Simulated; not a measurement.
# Ni2Sn2F12, PBE +U: a self-consistent calculation at fixed positions

Program: an electronic-structure code (development build), plane waves with its own PAW datasets. The cell matches entry 1537436 of the Crystallography Open Database, at 1.015 times its volume per atom.

## Input

Lengths are in Å, energies in eV and positions fractional. Keys for the starting density, mixing and convergence are left out.

```yaml
crystal:
  lattice:
    - [2.58915293, 1.49484383, 4.61109442]
    - [-5.17830586, 2.98968765, 9.22218884]
    - [0.0, -2.9896977, 4.61109442]
  atoms:
    - { symbol: Ni, position: [0.5, 0.25, 0.5] }
    - { symbol: Ni, position: [0.5, 0.75, 0.5] }
    - { symbol: Sn, position: [0.0, 0.0, 0.0] }
    - { symbol: Sn, position: [0.0, 0.5, 0.0] }
    - { symbol: F, position: [0.421, 0.4045, 0.019] }
    - { symbol: F, position: [0.421, 0.9045, 0.019] }
    - { symbol: F, position: [0.019, 0.2105, 0.809] }
    - { symbol: F, position: [0.019, 0.7105, 0.809] }
    - { symbol: F, position: [0.809, 0.0095, 0.421] }
    - { symbol: F, position: [0.809, 0.5095, 0.421] }
    - { symbol: F, position: [0.579, 0.0955, 0.981] }
    - { symbol: F, position: [0.579, 0.5955, 0.981] }
    - { symbol: F, position: [0.981, 0.2895, 0.191] }
    - { symbol: F, position: [0.981, 0.7895, 0.191] }
    - { symbol: F, position: [0.191, 0.4905, 0.579] }
    - { symbol: F, position: [0.191, 0.9905, 0.579] }
kpoints:
  mp_grid: { grid: [4, 2, 4], shift: [0.5, 0.5, 0.5] }
magnetization:
  spin_polarized: true
scf:
  occupations: { method: fermi_dirac }
hamiltonian:
  pseudopotentials: { kind: paw }
  xc: pbe
  hubbard:
    projectors: all-electron-ortho-atomic
    sites: [{ species: Ni, l: d, u: 6.84, j: 0.93 }]
basis:
  ecutwfc: 420
```

## Result

- Free energy: -33425.1968 eV per cell, -2089.0748 eV per atom (its zero depends on the PAW datasets)
- Energy extrapolated to zero smearing: -33425.1968 eV per cell
- Valence electrons: 148
- k-points at the start of the run: 16
- Spin: collinear
- Total spin moment of the cell: about 4.0 μB

Electrons near each atom are the smooth valence density's integral over a sphere (radii in Å: Ni 1.38, Sn 1.40, F 0.96). The spheres may overlap, only waves up to 11 Å⁻¹ are summed, and the values aren't ionic charges. The spin moments are the program's own, from other spheres that don't overlap.

| Atom | Electrons | Spin moment, μB |
|---|---|---|
| Ni 1 | 16.37 | 1.86 |
| Ni 2 | 16.37 | 1.86 |
| Sn 3 | 12.95 | 0.00 |
| Sn 4 | 12.95 | 0.00 |
| F 5 | 6.70 | 0.01 |
| F 6 | 6.70 | 0.01 |
| F 7 | 6.70 | 0.01 |
| F 8 | 6.70 | 0.01 |
| F 9 | 6.70 | 0.01 |
| F 10 | 6.70 | 0.01 |
| F 11 | 6.70 | 0.01 |
| F 12 | 6.70 | 0.01 |
| F 13 | 6.70 | 0.01 |
| F 14 | 6.70 | 0.01 |
| F 15 | 6.70 | 0.01 |
| F 16 | 6.70 | 0.01 |

Long-wave Fourier components of the smooth valence density, as its integral over the cell times exp(-iG·r), in electrons:

| h k l | d, Å | Re | Im |
|---|---|---|---|
| 1 2 1 | 4.611 | -9.29 | 0.00 |
| 1 0 0 | 4.266 | 2.02 | 0.00 |
| 0 2 0 | 4.266 | 2.02 | 0.00 |
| 0 0 1 | 4.266 | 2.02 | 0.00 |
| 0 2 1 | 3.763 | 39.4 | 0.00 |
| 1 0 1 | 3.763 | 39.4 | 0.00 |
| 1 2 0 | 3.763 | 39.4 | 0.00 |
| 1 2 2 | 2.739 | 47.3 | 0.00 |
| 2 2 1 | 2.739 | 47.3 | 0.00 |
| 1 4 1 | 2.739 | 47.3 | 0.00 |
| 1 -2 0 | 2.589 | 12.3 | 0.00 |
| 1 0 -1 | 2.589 | 12.3 | 0.00 |
| 0 2 -1 | 2.589 | 12.3 | 0.00 |
| 1 4 2 | 2.355 | -19.6 | 0.00 |

This state isn't known to be the ground state.
